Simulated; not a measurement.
# OsClCH3, B3LYP5: a self-consistent calculation at fixed positions

Program: an electronic-structure code (development build), plane waves with its own PAW datasets. The system is an isolated atom, molecule or cluster in a periodic box.

## Input

Lengths are in Å, energies in eV and positions fractional. Keys for the starting density, mixing and convergence are left out.

```yaml
crystal:
  lattice:
    - [13.851935, 0.0, 0.0]
    - [0.0, 13.851935, 0.0]
    - [0.0, 0.0, 13.851935]
  atoms:
    - { symbol: Os, position: [0.5, 0.5, 0.5] }
    - { symbol: Cl, position: [0.5, 0.5, 0.674868838] }
    - { symbol: C, position: [0.5, 0.5, 0.355501701] }
    - { symbol: H, position: [0.5, 0.574281265, 0.329534209] }
    - { symbol: H, position: [0.564329462, 0.462859368, 0.329534209] }
    - { symbol: H, position: [0.435670538, 0.462859368, 0.329534209] }
kpoints:
  mp_grid: { grid: [1, 1, 1], shift: [0, 0, 0] }
magnetization:
  spin_polarized: false
scf:
  occupations: { method: gaussian, width: 0.0706 }
hamiltonian:
  pseudopotentials: { kind: paw }
  xc: b3lyp5
basis:
  ecutwfc: 420
```

## Result

- Free energy: -12766.5409 eV per cell, -2127.7568 eV per atom (its zero depends on the PAW datasets)
- Valence electrons: 30
- k-points at the start of the run: 1
- Spin: not polarised

Electrons near each atom are the smooth valence density's integral over a sphere (radii in Å: Os 1.40, Cl 1.28, C 1.06, H 0.66). The spheres may overlap, only waves up to 11 Å⁻¹ are summed, and the values aren't ionic charges.

| Atom | Electrons |
|---|---|
| Os 1 | 14.30 |
| Cl 2 | 6.12 |
| C 3 | 4.54 |
| H 4 | 0.85 |
| H 5 | 0.85 |
| H 6 | 0.85 |

Long-wave Fourier components of the smooth valence density, as its integral over the cell times exp(-iG·r), in electrons:

| h k l | d, Å | Re | Im |
|---|---|---|---|
| 0 0 1 | 13.852 | -22.3 | 0.56 |
| 0 1 0 | 13.852 | -28.9 | -0.01 |
| 1 0 0 | 13.852 | -28.9 | 0.00 |
| 0 1 1 | 9.795 | 21.6 | -0.59 |
| 0 1 -1 | 9.795 | 21.6 | 0.60 |
| 1 0 1 | 9.795 | 21.6 | -0.59 |
| 1 0 -1 | 9.795 | 21.6 | 0.59 |
| 1 1 0 | 9.795 | 27.9 | -0.02 |
| 1 -1 0 | 9.795 | 27.9 | 0.02 |
| 1 1 1 | 7.997 | -20.9 | 0.63 |
| 1 1 -1 | 7.997 | -20.9 | -0.61 |
| 1 -1 1 | 7.997 | -20.9 | 0.61 |
| 1 -1 -1 | 7.997 | -20.9 | -0.63 |
| 0 0 2 | 6.926 | 8.18 | 0.77 |

This state isn't known to be the ground state.
